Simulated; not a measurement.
# Tb4Mn4Si4, r2SCAN: a self-consistent calculation at fixed positions

Program: an electronic-structure code (development build), plane waves with its own PAW datasets. The cell matches entry 1521204 of the Crystallography Open Database, at 0.986 times its volume per atom.

## Input

Lengths are in Å, energies in eV and positions fractional. Keys for the starting density, mixing and convergence are left out.

```yaml
crystal:
  lattice:
    - [6.958231, 0.0, 0.0]
    - [0.0, 4.066266, 0.0]
    - [0.0, 0.0, 7.935488]
  atoms:
    - { symbol: Tb, position: [0.0194, 0.25, 0.6809] }
    - { symbol: Tb, position: [0.4806, 0.75, 0.1809] }
    - { symbol: Tb, position: [0.5194, 0.25, 0.8191] }
    - { symbol: Tb, position: [0.9806, 0.75, 0.3191] }
    - { symbol: Mn, position: [0.1421, 0.25, 0.0589] }
    - { symbol: Mn, position: [0.3579, 0.75, 0.5589] }
    - { symbol: Mn, position: [0.6421, 0.25, 0.4411] }
    - { symbol: Mn, position: [0.8579, 0.75, 0.9411] }
    - { symbol: Si, position: [0.2775, 0.25, 0.3826] }
    - { symbol: Si, position: [0.2225, 0.75, 0.8826] }
    - { symbol: Si, position: [0.7775, 0.25, 0.1174] }
    - { symbol: Si, position: [0.7225, 0.75, 0.6174] }
kpoints:
  mp_grid: { grid: [3, 5, 3], shift: [0.5, 0.5, 0.0] }
magnetization:
  spin_polarized: false
scf:
  occupations: { method: fermi_dirac, width: 0.0966 }
  lower_state_search: standard
hamiltonian:
  pseudopotentials: { kind: paw }
  xc: r2scan
basis:
  ecutwfc: 500
```

## Result

- Free energy: -57978.3990 eV per cell, -4831.5332 eV per atom (its zero depends on the PAW datasets)
- Energy extrapolated to zero smearing: -57978.0322 eV per cell
- Valence electrons: 152
- k-points at the start of the run: 12
- Spin: not polarised

Electrons near each atom are the smooth valence density's integral over a sphere (radii in Å: Tb 1.40, Mn 1.40, Si 1.40). The spheres may overlap, only waves up to 11 Å⁻¹ are summed, and the values aren't ionic charges.

| Atom | Electrons |
|---|---|
| Tb 1 | 16.85 |
| Tb 2 | 16.85 |
| Tb 3 | 16.85 |
| Tb 4 | 16.85 |
| Mn 5 | 14.43 |
| Mn 6 | 14.43 |
| Mn 7 | 14.43 |
| Mn 8 | 14.43 |
| Si 9 | 3.47 |
| Si 10 | 3.47 |
| Si 11 | 3.47 |
| Si 12 | 3.47 |

Long-wave Fourier components of the smooth valence density, as its integral over the cell times exp(-iG·r), in electrons:

| h k l | d, Å | Re | Im |
|---|---|---|---|
| 1 0 1 | 5.232 | 5.95 | 0.00 |
| 1 0 -1 | 5.232 | 5.95 | 0.00 |
| 0 0 2 | 3.968 | 0.49 | 0.00 |
| 0 1 1 | 3.619 | 26.4 | 0.00 |
| 0 1 -1 | 3.619 | -26.4 | 0.00 |
| 2 0 0 | 3.479 | 34.1 | 0.00 |
| 1 0 2 | 3.447 | -22.3 | 0.00 |
| 1 0 -2 | 3.447 | 22.3 | 0.00 |
| 1 1 1 | 3.211 | -25.3 | 0.00 |
| 1 1 -1 | 3.211 | -25.3 | 0.00 |
| 1 -1 1 | 3.211 | 25.3 | 0.00 |
| 1 -1 -1 | 3.211 | 25.3 | 0.00 |
| 2 0 1 | 3.186 | -3.35 | 0.00 |
| 2 0 -1 | 3.186 | 3.35 | 0.00 |

This state isn't known to be the ground state.
